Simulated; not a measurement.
# Be2Mg, r2SCAN: a self-consistent calculation at fixed positions

Program: an electronic-structure code (development build), plane waves with its own PAW datasets. The cell is a known structure type with other elements put in, at an estimated volume. It was generated, and needn't be a real material.

## Input

Lengths are in Å, energies in eV and positions fractional. Keys for the starting density, mixing and convergence are left out.

```yaml
crystal:
  lattice:
    - [0.0, 2.416945, 2.416945]
    - [2.416945, 0.0, 2.416945]
    - [2.416945, 2.416945, 0.0]
  atoms:
    - { symbol: Be, position: [0.25, 0.25, 0.25] }
    - { symbol: Be, position: [0.75, 0.75, 0.75] }
    - { symbol: Mg, position: [0.0, 0.0, 0.0] }
kpoints:
  mp_grid: { grid: [6, 6, 6], shift: [0.0, 0.0, 0.0] }
magnetization:
  spin_polarized: false
scf:
  occupations: { method: gaussian, width: 0.1915 }
  lower_state_search: "off"
hamiltonian:
  pseudopotentials: { kind: paw }
  xc: r2scan
basis:
  ecutwfc: 500
```

## Result

- Free energy: -2107.0009 eV per cell, -702.3336 eV per atom (its zero depends on the PAW datasets)
- Energy extrapolated to zero smearing: -2106.9935 eV per cell
- Valence electrons: 14
- k-points at the start of the run: 16
- Spin: not polarised

Electrons near each atom are the smooth valence density's integral over a sphere (radii in Å: Be 1.31, Mg 1.40). The spheres may overlap, only waves up to 11 Å⁻¹ are summed, and the values aren't ionic charges.

| Atom | Electrons |
|---|---|
| Be 1 | 2.37 |
| Be 2 | 2.37 |
| Mg 3 | 10.22 |

Long-wave Fourier components of the smooth valence density, as its integral over the cell times exp(-iG·r), in electrons:

| h k l | d, Å | Re | Im |
|---|---|---|---|
| 0 0 1 | 2.791 | 6.85 | 0.00 |
| 0 1 0 | 2.791 | 6.85 | 0.00 |
| 1 0 0 | 2.791 | 6.85 | 0.00 |
| 1 1 1 | 2.791 | 6.85 | 0.00 |
| 0 1 1 | 2.417 | 5.88 | 0.00 |
| 1 0 1 | 2.417 | 5.88 | 0.00 |
| 1 1 0 | 2.417 | 5.88 | 0.00 |
| 0 1 -1 | 1.709 | 5.01 | 0.00 |
| 1 0 -1 | 1.709 | 5.01 | 0.00 |
| 1 1 2 | 1.709 | 5.01 | 0.00 |
| 1 2 1 | 1.709 | 5.01 | 0.00 |
| 1 -1 0 | 1.709 | 5.01 | 0.00 |
| 2 1 1 | 1.709 | 5.01 | 0.00 |
| 0 1 2 | 1.458 | 4.43 | 0.00 |

This state isn't known to be the ground state.
